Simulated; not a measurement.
# Pt4Si4Yb2, PBE: a self-consistent calculation at fixed positions

Program: an electronic-structure code (development build), plane waves with its own PAW datasets. The cell matches entry 1538211 of the Crystallography Open Database, at 1.039 times its volume per atom.

## Input

Lengths are in Å, energies in eV and positions fractional. Keys for the starting density, mixing and convergence are left out.

```yaml
crystal:
  lattice:
    - [-2.08740243, 2.08740243, 5.0178985]
    - [4.17480486, -4.17480486, 10.03579701]
    - [2.08740243, 2.08740243, -5.0178985]
  atoms:
    - { symbol: Pt, position: [0.75, 0.125, 0.5] }
    - { symbol: Pt, position: [0.75, 0.625, 0.5] }
    - { symbol: Pt, position: [0.25, 0.375, 0.5] }
    - { symbol: Pt, position: [0.25, 0.875, 0.5] }
    - { symbol: Si, position: [0.375, 0.1875, 0.0] }
    - { symbol: Si, position: [0.375, 0.6875, 0.0] }
    - { symbol: Si, position: [0.625, 0.3125, 0.0] }
    - { symbol: Si, position: [0.625, 0.8125, 0.0] }
    - { symbol: Yb, position: [0.0, 0.0, 0.0], spin: 1.0 }
    - { symbol: Yb, position: [0.0, 0.5, 0.0], spin: 1.0 }
kpoints:
  mp_grid: { grid: [5, 3, 6], shift: [0.0, 0.0, 0.5] }
magnetization:
  spin_polarized: true
scf:
  occupations: { method: fermi_dirac, width: 0.0283 }
hamiltonian:
  pseudopotentials: { kind: paw }
  xc: pbe
basis:
  ecutwfc: 420
```

## Result

- Free energy: -80234.5510 eV per cell, -8023.4551 eV per atom (its zero depends on the PAW datasets)
- Energy extrapolated to zero smearing: -80234.5412 eV per cell
- Valence electrons: 136
- k-points at the start of the run: 45
- Spin: collinear, with every site's spin moment under 0.01 μB

Electrons near each atom are the smooth valence density's integral over a sphere (radii in Å: Pt 1.40, Si 1.40, Yb 1.40). The spheres may overlap, only waves up to 11 Å⁻¹ are summed, and the values aren't ionic charges.

| Atom | Electrons |
|---|---|
| Pt 1 | 17.25 |
| Pt 2 | 17.25 |
| Pt 3 | 17.25 |
| Pt 4 | 17.25 |
| Si 5 | 3.79 |
| Si 6 | 3.79 |
| Si 7 | 3.79 |
| Si 8 | 3.79 |
| Yb 9 | 22.01 |
| Yb 10 | 22.01 |

Long-wave Fourier components of the smooth valence density, as its integral over the cell times exp(-iG·r), in electrons:

| h k l | d, Å | Re | Im |
|---|---|---|---|
| 1 2 -1 | 5.018 | -18.5 | 0.00 |
| 0 2 0 | 3.855 | 32.1 | 0.00 |
| 0 2 -1 | 3.855 | 32.1 | 0.00 |
| 1 0 0 | 3.855 | 32.1 | 0.00 |
| 1 0 -1 | 3.855 | 32.1 | 0.00 |
| 1 -2 0 | 2.952 | -6.30 | 0.00 |
| 0 0 1 | 2.952 | -6.28 | 0.00 |
| 1 4 -1 | 2.611 | 31.8 | 0.00 |
| 1 4 -2 | 2.611 | 31.8 | 0.00 |
| 2 2 -1 | 2.611 | 31.8 | 0.00 |
| 2 2 -2 | 2.611 | 31.8 | 0.00 |
| 0 4 -1 | 2.544 | 65.8 | 0.00 |
| 1 2 0 | 2.544 | 65.8 | 0.00 |
| 1 2 -2 | 2.544 | 65.8 | 0.00 |

This state isn't known to be the ground state.
